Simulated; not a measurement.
# F10Hf2VNa, PBE: a self-consistent calculation at fixed positions

Program: an electronic-structure code (development build), plane waves with its own PAW datasets. The cell is a crystal's, with a point defect. It was generated, and needn't be a real material.

## Input

Lengths are in Å, energies in eV and positions fractional. Keys for the starting density, mixing and convergence are left out.

```yaml
crystal:
  lattice:
    - [4.471313, 3.308896, 0.018254]
    - [4.446686, -3.275723, -0.008462]
    - [3.326, -0.01506, -6.744517]
  atoms:
    - { symbol: F, position: [0.252229, 0.244241, 0.908942] }
    - { symbol: F, position: [0.696616, 0.766518, 0.120938] }
    - { symbol: Hf, position: [0.499788, 0.508892, 0.777951] }
    - { symbol: Hf, position: [0.516016, 0.49128, 0.222379] }
    - { symbol: V, position: [0.998791, 0.002368, 0.503833], spin: 2.0 }
    - { symbol: F, position: [0.496167, 0.478708, 0.506415] }
    - { symbol: F, position: [0.195752, 0.799726, 0.302783] }
    - { symbol: F, position: [0.783624, 0.176276, 0.317296] }
    - { symbol: F, position: [0.807036, 0.21474, 0.701453] }
    - { symbol: F, position: [0.327335, 0.661829, 0.999711] }
    - { symbol: F, position: [0.695937, 0.315419, 0.984925] }
    - { symbol: Na, position: [0.98261, 0.994836, 0.997529] }
    - { symbol: F, position: [0.254942, 0.286575, 0.329596] }
    - { symbol: F, position: [0.72351, 0.745044, 0.652548] }
kpoints:
  mp_grid: { grid: [4, 4, 3], shift: [0.0, 0.0, 0.5] }
magnetization:
  spin_polarized: true
scf:
  occupations: { method: gaussian, width: 0.0199 }
hamiltonian:
  pseudopotentials: { kind: paw }
  xc: pbe
total_charge: -1
basis:
  ecutwfc: 420
```

## Result

- Free energy: -43930.5830 eV per cell, -3137.8988 eV per atom (its zero depends on the PAW datasets)
- Energy extrapolated to zero smearing: -43930.5830 eV per cell
- Valence electrons: 145
- k-points at the start of the run: 26
- Spin: collinear
- Total spin moment of the cell: about 3.0 μB

Electrons near each atom are the smooth valence density's integral over a sphere (radii in Å: F 0.96, Hf 1.40, V 1.40, Na 1.40). The spheres may overlap, only waves up to 11 Å⁻¹ are summed, and the values aren't ionic charges. The spin moments are the program's own, from other spheres that don't overlap.

| Atom | Electrons | Spin moment, μB |
|---|---|---|
| F 1 | 6.75 | 0.00 |
| F 2 | 6.83 | 0.00 |
| Hf 3 | 24.79 | -0.02 |
| Hf 4 | 24.88 | 0.02 |
| V 5 | 12.34 | 2.14 |
| F 6 | 6.79 | 0.00 |
| F 7 | 6.76 | 0.01 |
| F 8 | 6.80 | 0.02 |
| F 9 | 6.79 | 0.01 |
| F 10 | 6.85 | 0.00 |
| F 11 | 6.84 | 0.00 |
| Na 12 | 8.73 | 0.00 |
| F 13 | 6.82 | 0.00 |
| F 14 | 6.84 | 0.00 |

Long-wave Fourier components of the smooth valence density, as its integral over the cell times exp(-iG·r), in electrons:

| h k l | d, Å | Re | Im |
|---|---|---|---|
| 0 0 1 | 6.748 | 7.78 | -5.80 |
| 1 0 0 | 5.110 | -34.3 | 8.76 |
| 0 1 0 | 5.059 | -31.7 | -6.81 |
| 1 0 1 | 4.753 | -18.8 | -2.73 |
| 0 1 1 | 4.750 | -8.84 | -0.94 |
| 1 1 1 | 4.397 | 4.96 | -4.94 |
| 1 1 0 | 4.001 | 69.8 | -0.42 |
| 1 0 -1 | 3.622 | -3.76 | -1.66 |
| 0 1 -1 | 3.587 | -10.9 | 3.63 |
| 1 1 2 | 3.432 | -18.0 | 8.43 |
| 0 0 2 | 3.374 | -17.4 | 3.88 |
| 1 -1 0 | 3.292 | 58.8 | 6.46 |
| 0 1 2 | 3.271 | 54.4 | 2.10 |
| 1 0 2 | 3.259 | 58.1 | -2.17 |

This state isn't known to be the ground state.
